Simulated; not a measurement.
# Rb2Sb2O4, r2SCAN: a self-consistent calculation at fixed positions

Program: an electronic-structure code (development build), plane waves with its own PAW datasets. The cell is a known structure type with other elements put in, at an estimated volume. It was generated, and needn't be a real material.

## Input

Lengths are in Å, energies in eV and positions fractional. Keys for the starting density, mixing and convergence are left out.

```yaml
crystal:
  lattice:
    - [3.972185, 4.790959, 0.0]
    - [3.972185, -4.790959, 0.0]
    - [2.889293, 0.0, -4.641843]
  atoms:
    - { symbol: Rb, position: [0.64782, 0.35218, 0.75] }
    - { symbol: Rb, position: [0.35218, 0.64782, 0.25] }
    - { symbol: Sb, position: [0.08025, 0.91975, 0.75] }
    - { symbol: Sb, position: [0.91975, 0.08025, 0.25] }
    - { symbol: O, position: [0.7868, 0.8742, 0.7015] }
    - { symbol: O, position: [0.1258, 0.2132, 0.7985] }
    - { symbol: O, position: [0.2132, 0.1258, 0.2985] }
    - { symbol: O, position: [0.8742, 0.7868, 0.2015] }
kpoints:
  mp_grid: { grid: [3, 3, 4], shift: [0.5, 0.5, 0.0] }
magnetization:
  spin_polarized: false
scf:
  occupations: { method: fermi_dirac, width: 0.0829 }
  lower_state_search: "off"
hamiltonian:
  pseudopotentials: { kind: paw }
  xc: r2scan
basis:
  ecutwfc: 500
```

## Result

- Free energy: -21830.9923 eV per cell, -2728.8740 eV per atom (its zero depends on the PAW datasets)
- Energy extrapolated to zero smearing: -21830.9923 eV per cell
- Valence electrons: 72
- k-points at the start of the run: 14
- Spin: not polarised

Electrons near each atom are the smooth valence density's integral over a sphere (radii in Å: Rb 1.40, Sb 1.40, O 0.95). The spheres may overlap, only waves up to 11 Å⁻¹ are summed, and the values aren't ionic charges.

| Atom | Electrons |
|---|---|
| Rb 1 | 7.46 |
| Rb 2 | 7.46 |
| Sb 3 | 13.64 |
| Sb 4 | 13.64 |
| O 5 | 5.78 |
| O 6 | 5.78 |
| O 7 | 5.78 |
| O 8 | 5.78 |

Long-wave Fourier components of the smooth valence density, as the integral over the cell of the density times exp(-iG·r), in electrons:

| h k l | d, Å | Re | Im |
|---|---|---|---|
| 0 1 0 | 5.515 | 23.9 | 0.00 |
| 1 0 0 | 5.515 | 23.9 | 0.00 |
| 1 -1 0 | 4.791 | 27.4 | 0.00 |
| 0 1 1 | 4.687 | -0.10 | 0.00 |
| 1 0 1 | 4.687 | 0.10 | 0.00 |
| 1 1 0 | 3.372 | 18.4 | 0.00 |
| 1 -1 1 | 3.334 | 15.5 | 0.00 |
| 1 -1 -1 | 3.334 | -15.5 | 0.00 |
| 0 2 1 | 3.010 | -30.4 | 0.00 |
| 2 0 1 | 3.010 | 30.4 | 0.00 |
| 0 1 -1 | 2.974 | -1.45 | 0.00 |
| 1 0 -1 | 2.974 | 1.45 | 0.00 |
| 1 -2 0 | 2.887 | 13.8 | 0.00 |
| 2 -1 0 | 2.887 | 13.8 | 0.00 |

This state isn't known to be the ground state.
